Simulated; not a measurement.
# K2GeI6, a composed functional: a self-consistent calculation at fixed positions

Program: an electronic-structure code (development build), plane waves with its own PAW datasets. The cell is a known structure type with other elements put in, then strained and with its atoms displaced. It was generated, and needn't be a real material.

## Input

Lengths are in Å, energies in eV and positions fractional. Keys for the starting density, mixing and convergence are left out.

```yaml
crystal:
  lattice:
    - [3.672846, 6.37304, 0.047191]
    - [-3.688515, 6.382086, 0.034366]
    - [0.010611, 0.03896, 6.066019]
  atoms:
    - { symbol: K, position: [0.310674, 0.349132, 0.708318] }
    - { symbol: K, position: [0.68157, 0.667126, 0.270413] }
    - { symbol: Ge, position: [0.002325, 0.024964, 0.006867] }
    - { symbol: I, position: [0.134133, 0.726903, 0.21903] }
    - { symbol: I, position: [0.127361, 0.17504, 0.219826] }
    - { symbol: I, position: [0.705139, 0.128669, 0.249625] }
    - { symbol: I, position: [0.837528, 0.311386, 0.777269] }
    - { symbol: I, position: [0.313219, 0.855746, 0.7674] }
    - { symbol: I, position: [0.849794, 0.861737, 0.78452] }
kpoints:
  mp_grid: { grid: [3, 3, 3], shift: [0.5, 0.0, 0.0] }
magnetization:
  spin_polarized: false
scf:
  occupations: { method: cold, width: 0.0304 }
  lower_state_search: "off"
hamiltonian:
  pseudopotentials: { kind: paw }
  xc: { exchange: r2scan, correlation: pbesol }
basis:
  ecutwfc: 500
```

## Result

- Free energy: -52626.1635 eV per cell, -5847.3515 eV per atom (its zero depends on the PAW datasets)
- Energy extrapolated to zero smearing: -52626.1635 eV per cell
- Valence electrons: 134
- k-points at the start of the run: 14
- Spin: not polarised

Electrons near each atom are the smooth valence density's integral over a sphere (radii in Å: K 1.40, Ge 1.40, I 1.40). The spheres may overlap, only waves up to 11 Å⁻¹ are summed, and the values aren't ionic charges.

| Atom | Electrons |
|---|---|
| K 1 | 7.80 |
| K 2 | 7.80 |
| Ge 3 | 14.41 |
| I 4 | 15.41 |
| I 5 | 15.47 |
| I 6 | 15.35 |
| I 7 | 15.37 |
| I 8 | 15.30 |
| I 9 | 15.34 |

Long-wave Fourier components of the smooth valence density, as its integral over the cell times exp(-iG·r), in electrons:

| h k l | d, Å | Re | Im |
|---|---|---|---|
| 0 1 0 | 6.383 | 32.4 | -1.48 |
| 1 1 0 | 6.377 | 28.8 | -2.18 |
| 1 0 0 | 6.369 | 33.5 | 3.25 |
| 0 0 1 | 6.066 | 22.6 | -0.82 |
| 1 1 1 | 4.423 | 22.3 | -3.26 |
| 1 0 1 | 4.413 | 14.0 | -4.86 |
| 0 1 1 | 4.404 | 9.39 | -2.11 |
| 0 1 -1 | 4.389 | 20.7 | 2.86 |
| 1 0 -1 | 4.372 | 21.6 | 4.61 |
| 1 1 -1 | 4.367 | 6.85 | -3.44 |
| 1 2 0 | 3.686 | 0.86 | 3.46 |
| 1 -1 0 | 3.681 | 1.49 | 4.49 |
| 2 1 0 | 3.678 | 0.44 | 0.25 |
| 0 2 0 | 3.191 | -23.9 | 3.37 |

This state isn't known to be the ground state.
